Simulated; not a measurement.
# NiO, PBE0: a self-consistent calculation at fixed positions

Program: an electronic-structure code (development build), plane waves with its own PAW datasets. The cell matches entry 1010093 of the Crystallography Open Database, at 1.043 times its volume per atom.

## Input

Lengths are in Å, energies in eV and positions fractional. Keys for the starting density, mixing and convergence are left out.

```yaml
crystal:
  lattice:
    - [0.0, 2.113592, 2.113592]
    - [2.113592, 0.0, 2.113592]
    - [2.113592, 2.113592, 0.0]
  atoms:
    - { symbol: Ni, position: [0.0, 0.0, 0.0], spin: 2.0 }
    - { symbol: O, position: [0.5, 0.5, 0.5], spin: 0.0 }
kpoints:
  mp_grid: { grid: [7, 7, 7], shift: [0, 0, 0] }
magnetization:
  spin_polarized: true
scf:
  occupations: { method: gaussian, width: 0.1922 }
hamiltonian:
  pseudopotentials: { kind: paw }
  xc: pbe0
basis:
  ecutwfc: 420
```

## Result

- Free energy: -6405.4281 eV per cell, -3202.7140 eV per atom (its zero depends on the PAW datasets)
- Energy extrapolated to zero smearing: -6405.4281 eV per cell
- Valence electrons: 24
- k-points at the start of the run: 20
- Spin: collinear
- Total spin moment of the cell: about 2.0 μB

Electrons near each atom are the smooth valence density's integral over a sphere (radii in Å: Ni 1.38, O 0.95). The spheres may overlap, only waves up to 11 Å⁻¹ are summed, and the values aren't ionic charges. The spin moments are the program's own, from other spheres that don't overlap.

| Atom | Electrons | Spin moment, μB |
|---|---|---|
| Ni 1 | 17.43 | 1.73 |
| O 2 | 5.74 | 0.23 |

Long-wave Fourier components of the smooth valence density, as its integral over the cell times exp(-iG·r), in electrons:

| h k l | d, Å | Re | Im |
|---|---|---|---|
| 0 0 1 | 2.441 | 8.24 | 0.00 |
| 0 1 0 | 2.441 | 8.24 | 0.00 |
| 1 0 0 | 2.441 | 8.24 | 0.00 |
| 1 1 1 | 2.441 | 8.24 | 0.00 |
| 0 1 1 | 2.114 | 14.2 | 0.00 |
| 1 0 1 | 2.114 | 14.2 | 0.00 |
| 1 1 0 | 2.114 | 14.2 | 0.00 |
| 0 1 -1 | 1.494 | 9.63 | 0.00 |
| 1 0 -1 | 1.494 | 9.63 | 0.00 |
| 1 1 2 | 1.494 | 9.63 | 0.00 |
| 1 2 1 | 1.494 | 9.63 | 0.00 |
| 1 -1 0 | 1.494 | 9.63 | 0.00 |
| 2 1 1 | 1.494 | 9.63 | 0.00 |
| 1 1 -1 | 1.274 | 5.12 | 0.00 |

This state isn't known to be the ground state.
